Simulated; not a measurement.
# Yb2PtSi4Al6, PBE: a self-consistent calculation at fixed positions

Program: an electronic-structure code (development build), plane waves with its own PAW datasets. The cell is disordered. It was generated, and needn't be a real material.

## Input

Lengths are in Å, energies in eV and positions fractional. Keys for the starting density, mixing and convergence are left out.

```yaml
crystal:
  lattice:
    - [6.436298, -0.397766, -0.005603]
    - [-0.295843, 6.034457, 1.510247]
    - [-0.23729, -1.642378, 6.356798]
  atoms:
    - { symbol: Yb, position: [0.974752, 0.938933, 0.575248] }
    - { symbol: Yb, position: [0.67377, 0.59614, 0.007532] }
    - { symbol: Pt, position: [0.716154, 0.109409, 0.925103] }
    - { symbol: Si, position: [0.246632, 0.92844, 0.156339] }
    - { symbol: Si, position: [0.950435, 0.402462, 0.717197] }
    - { symbol: Si, position: [0.302785, 0.290458, 0.788171] }
    - { symbol: Si, position: [0.619662, 0.957255, 0.285314] }
    - { symbol: Al, position: [0.241633, 0.680681, 0.848284] }
    - { symbol: Al, position: [0.173643, 0.584047, 0.360683] }
    - { symbol: Al, position: [0.571223, 0.59341, 0.55478] }
    - { symbol: Al, position: [0.44488, 0.97039, 0.622736] }
    - { symbol: Al, position: [0.827956, 0.323404, 0.350671] }
    - { symbol: Al, position: [0.409711, 0.274672, 0.325156] }
kpoints:
  mp_grid: { grid: [3, 3, 3], shift: [0.0, 0.5, 0.5] }
magnetization:
  spin_polarized: false
scf:
  occupations: { method: fermi_dirac }
  lower_state_search: "off"
hamiltonian:
  pseudopotentials: { kind: paw }
  xc: pbe
basis:
  ecutwfc: 420
```

## Result

- Free energy: -45881.5995 eV per cell, -3529.3538 eV per atom (its zero depends on the PAW datasets)
- Energy extrapolated to zero smearing: -45881.4429 eV per cell
- Valence electrons: 100
- k-points at the start of the run: 14
- Spin: not polarised

Electrons near each atom are the smooth valence density's integral over a sphere (radii in Å: Yb 1.40, Pt 1.40, Si 1.40, Al 1.40). The spheres may overlap, only waves up to 11 Å⁻¹ are summed, and the values aren't ionic charges.

| Atom | Electrons |
|---|---|
| Yb 1 | 22.07 |
| Yb 2 | 22.04 |
| Pt 3 | 16.88 |
| Si 4 | 3.20 |
| Si 5 | 3.36 |
| Si 6 | 3.20 |
| Si 7 | 3.48 |
| Al 8 | 2.19 |
| Al 9 | 2.07 |
| Al 10 | 2.10 |
| Al 11 | 2.26 |
| Al 12 | 2.17 |
| Al 13 | 2.21 |

Long-wave Fourier components of the smooth valence density, as its integral over the cell times exp(-iG·r), in electrons:

| h k l | d, Å | Re | Im |
|---|---|---|---|
| 0 0 1 | 6.568 | 11.9 | 15.3 |
| 1 0 0 | 6.410 | 4.18 | 32.4 |
| 0 1 0 | 6.191 | 13.4 | 8.17 |
| 1 -1 0 | 4.714 | 20.4 | -4.11 |
| 1 0 -1 | 4.639 | -22.3 | 14.7 |
| 1 0 1 | 4.537 | -32.7 | 33.9 |
| 0 1 -1 | 4.524 | -23.6 | -12.3 |
| 0 1 1 | 4.487 | -17.9 | 7.12 |
| 1 1 0 | 4.231 | 17.6 | 1.90 |
| 1 -1 -1 | 3.848 | -5.18 | -3.07 |
| 1 -1 1 | 3.811 | -11.1 | 5.22 |
| 1 1 -1 | 3.591 | -0.77 | -24.4 |
| 1 1 1 | 3.525 | -18.9 | -7.50 |
| 0 0 2 | 3.284 | 29.5 | -5.18 |

This state isn't known to be the ground state.
